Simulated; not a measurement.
# ScP, PBE: a self-consistent calculation at fixed positions

Program: an electronic-structure code (development build), plane waves with its own PAW datasets. The cell is a crystal's, with a point defect. It was generated, and needn't be a real material.

## Input

Lengths are in Å, energies in eV and positions fractional. Keys for the starting density, mixing and convergence are left out.

```yaml
crystal:
  lattice:
    - [-0.011994, 2.688369, 2.660416]
    - [2.71406, -0.023028, 2.67145]
    - [2.702056, 2.687399, -0.011024]
  atoms:
    - { symbol: Sc, position: [0.470176, 0.532601, 0.477501] }
    - { symbol: P, position: [0.002922, 0.988474, 0.996907] }
kpoints:
  mp_grid: { grid: [6, 6, 6], shift: [0.0, 0.5, 0.0] }
magnetization:
  spin_polarized: false
scf:
  occupations: { method: fermi_dirac }
  lower_state_search: "off"
hamiltonian:
  pseudopotentials: { kind: paw }
  xc: pbe
basis:
  ecutwfc: 420
```

## Result

- Free energy: -2894.4446 eV per cell, -1447.2223 eV per atom (its zero depends on the PAW datasets)
- Energy extrapolated to zero smearing: -2894.4399 eV per cell
- Valence electrons: 16
- k-points at the start of the run: 108
- Spin: not polarised

Electrons near each atom are the smooth valence density's integral over a sphere (radii in Å: Sc 1.40, P 1.39). The spheres may overlap, only waves up to 11 Å⁻¹ are summed, and the values aren't ionic charges.

| Atom | Electrons |
|---|---|
| Sc 1 | 9.55 |
| P 2 | 4.63 |

Long-wave Fourier components of the smooth valence density, as the integral over the cell of the density times exp(-iG·r), in electrons:

| h k l | d, Å | Re | Im |
|---|---|---|---|
| 0 1 0 | 3.129 | -4.36 | 1.50 |
| 1 0 0 | 3.112 | -4.37 | -1.27 |
| 0 0 1 | 3.111 | -4.42 | -0.89 |
| 1 1 1 | 3.094 | -4.44 | -0.66 |
| 0 1 1 | 2.714 | 7.16 | -0.23 |
| 1 0 1 | 2.699 | 6.79 | 1.83 |
| 1 1 0 | 2.671 | 7.00 | -0.02 |
| 1 -1 0 | 1.922 | 3.75 | 1.44 |
| 0 1 -1 | 1.907 | 3.74 | -1.27 |
| 1 1 2 | 1.905 | 3.83 | 1.01 |
| 1 0 -1 | 1.904 | 3.95 | 0.17 |
| 1 2 1 | 1.904 | 3.94 | -0.28 |
| 2 1 1 | 1.891 | 3.71 | 1.15 |
| 0 2 1 | 1.639 | -2.97 | 0.78 |

This state isn't known to be the ground state.
